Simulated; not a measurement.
# Ba2BiSbO6, PBEsol: a self-consistent calculation at fixed positions

Program: an electronic-structure code (development build), plane waves with its own PAW datasets. The cell is strained, with displaced atoms. It was generated, and needn't be a real material.

## Input

Lengths are in Å, energies in eV and positions fractional. Keys for the starting density, mixing and convergence are left out.

```yaml
crystal:
  lattice:
    - [3.021298, 1.643361, 4.811458]
    - [-3.018968, 1.69236, 4.792637]
    - [0.043599, -3.445639, 4.841056]
  atoms:
    - { symbol: Ba, position: [0.225517, 0.266605, 0.233458] }
    - { symbol: Ba, position: [0.738905, 0.745642, 0.765926] }
    - { symbol: Bi, position: [0.985481, 0.034016, 0.005407] }
    - { symbol: Sb, position: [0.489512, 0.484518, 0.512359] }
    - { symbol: O, position: [0.757378, 0.702836, 0.286266] }
    - { symbol: O, position: [0.259782, 0.771208, 0.705623] }
    - { symbol: O, position: [0.730074, 0.245086, 0.758981] }
    - { symbol: O, position: [0.228377, 0.295474, 0.724688] }
    - { symbol: O, position: [0.71543, 0.221771, 0.319819] }
    - { symbol: O, position: [0.298209, 0.732475, 0.239779] }
kpoints:
  mp_grid: { grid: [4, 4, 4], shift: [0.0, 0.0, 0.5] }
magnetization:
  spin_polarized: false
scf:
  occupations: { method: methfessel_paxton, width: 0.2434 }
  lower_state_search: "off"
hamiltonian:
  pseudopotentials: { kind: paw }
  xc: pbesol
basis:
  ecutwfc: 420
```

## Result

- Free energy: -33745.0497 eV per cell, -3374.5050 eV per atom (its zero depends on the PAW datasets)
- Energy extrapolated to zero smearing: -33745.0497 eV per cell
- Valence electrons: 86
- k-points at the start of the run: 32
- Spin: not polarised

Electrons near each atom are the smooth valence density's integral over a sphere (radii in Å: Ba 1.40, Bi 1.40, Sb 1.40, O 0.95). The spheres may overlap, only waves up to 11 Å⁻¹ are summed, and the values aren't ionic charges.

| Atom | Electrons |
|---|---|
| Ba 1 | 7.37 |
| Ba 2 | 7.38 |
| Bi 3 | 12.98 |
| Sb 4 | 14.09 |
| O 5 | 5.66 |
| O 6 | 5.64 |
| O 7 | 5.69 |
| O 8 | 5.81 |
| O 9 | 5.76 |
| O 10 | 5.68 |

Long-wave Fourier components of the smooth valence density, as the integral over the cell of the density times exp(-iG·r), in electrons:

| h k l | d, Å | Re | Im |
|---|---|---|---|
| 0 1 0 | 4.904 | -3.32 | -3.31 |
| 1 0 0 | 4.858 | -2.75 | 0.44 |
| 0 0 1 | 4.843 | -4.41 | 0.85 |
| 1 1 1 | 4.815 | -3.50 | -2.70 |
| 1 0 1 | 4.267 | 20.4 | 0.16 |
| 0 1 1 | 4.205 | 20.5 | -0.83 |
| 1 1 0 | 4.143 | 20.0 | -0.01 |
| 1 -1 0 | 3.020 | 13.7 | 4.34 |
| 0 1 -1 | 2.989 | 13.8 | -0.25 |
| 1 1 2 | 2.971 | 14.5 | -0.48 |
| 2 1 1 | 2.956 | 14.2 | 3.22 |
| 1 2 1 | 2.955 | 13.7 | -1.04 |
| 1 0 -1 | 2.948 | 14.6 | 0.16 |
| 1 -1 1 | 2.583 | -0.12 | 2.48 |

This state isn't known to be the ground state.
